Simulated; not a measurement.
# Hg, PBE: a self-consistent calculation at fixed positions

Program: an electronic-structure code (development build), plane waves with its own PAW datasets. The system is an isolated atom, molecule or cluster in a periodic box.

## Input

Lengths are in Å, energies in eV and positions fractional. Keys for the starting density, mixing and convergence are left out.

```yaml
crystal:
  lattice:
    - [6.803194, 0.0, 0.0]
    - [0.0, 8.270501, 0.0]
    - [0.0, 0.0, 7.268445]
  atoms:
    - { symbol: Hg, position: [0.443229, 0.889484, 0.902497] }
kpoints:
  mp_grid: { grid: [1, 1, 1], shift: [0.0, 0.0, 0.0] }
magnetization:
  spin_polarized: false
scf:
  occupations: { method: fermi_dirac }
  lower_state_search: "off"
hamiltonian:
  pseudopotentials: { kind: paw }
  xc: pbe
basis:
  ecutwfc: 420
```

## Result

- Free energy: -13813.3236 eV per cell, -13813.3236 eV per atom (its zero depends on the PAW datasets)
- Energy extrapolated to zero smearing: -13813.3236 eV per cell
- Valence electrons: 20
- k-points at the start of the run: 1
- Spin: not polarised

Electrons near each atom are the smooth valence density's integral over a sphere (radii in Å: Hg 1.40). The spheres may overlap, only waves up to 11 Å⁻¹ are summed, and the values aren't ionic charges.

| Atom | Electrons |
|---|---|
| Hg 1 | 18.47 |

Long-wave Fourier components of the smooth valence density, as its integral over the cell times exp(-iG·r), in electrons:

| h k l | d, Å | Re | Im |
|---|---|---|---|
| 0 1 0 | 8.271 | 14.3 | 11.9 |
| 0 0 1 | 7.268 | 15.0 | 10.5 |
| 1 0 0 | 6.803 | -16.9 | -6.31 |
| 0 1 1 | 5.460 | 4.47 | 16.6 |
| 0 1 -1 | 5.460 | 17.1 | 1.40 |
| 1 1 0 | 5.254 | -8.41 | -14.7 |
| 1 -1 0 | 5.254 | -16.0 | 5.61 |
| 1 0 1 | 4.967 | -9.40 | -13.7 |
| 1 0 -1 | 4.967 | -16.1 | 4.21 |
| 1 1 1 | 4.258 | 1.45 | -15.6 |
| 1 1 -1 | 4.258 | -14.2 | -6.64 |
| 1 -1 1 | 4.258 | -15.0 | -4.25 |
| 1 -1 -1 | 4.258 | -9.09 | 12.7 |
| 0 2 0 | 4.135 | 2.79 | 15.2 |

This state isn't known to be the ground state.
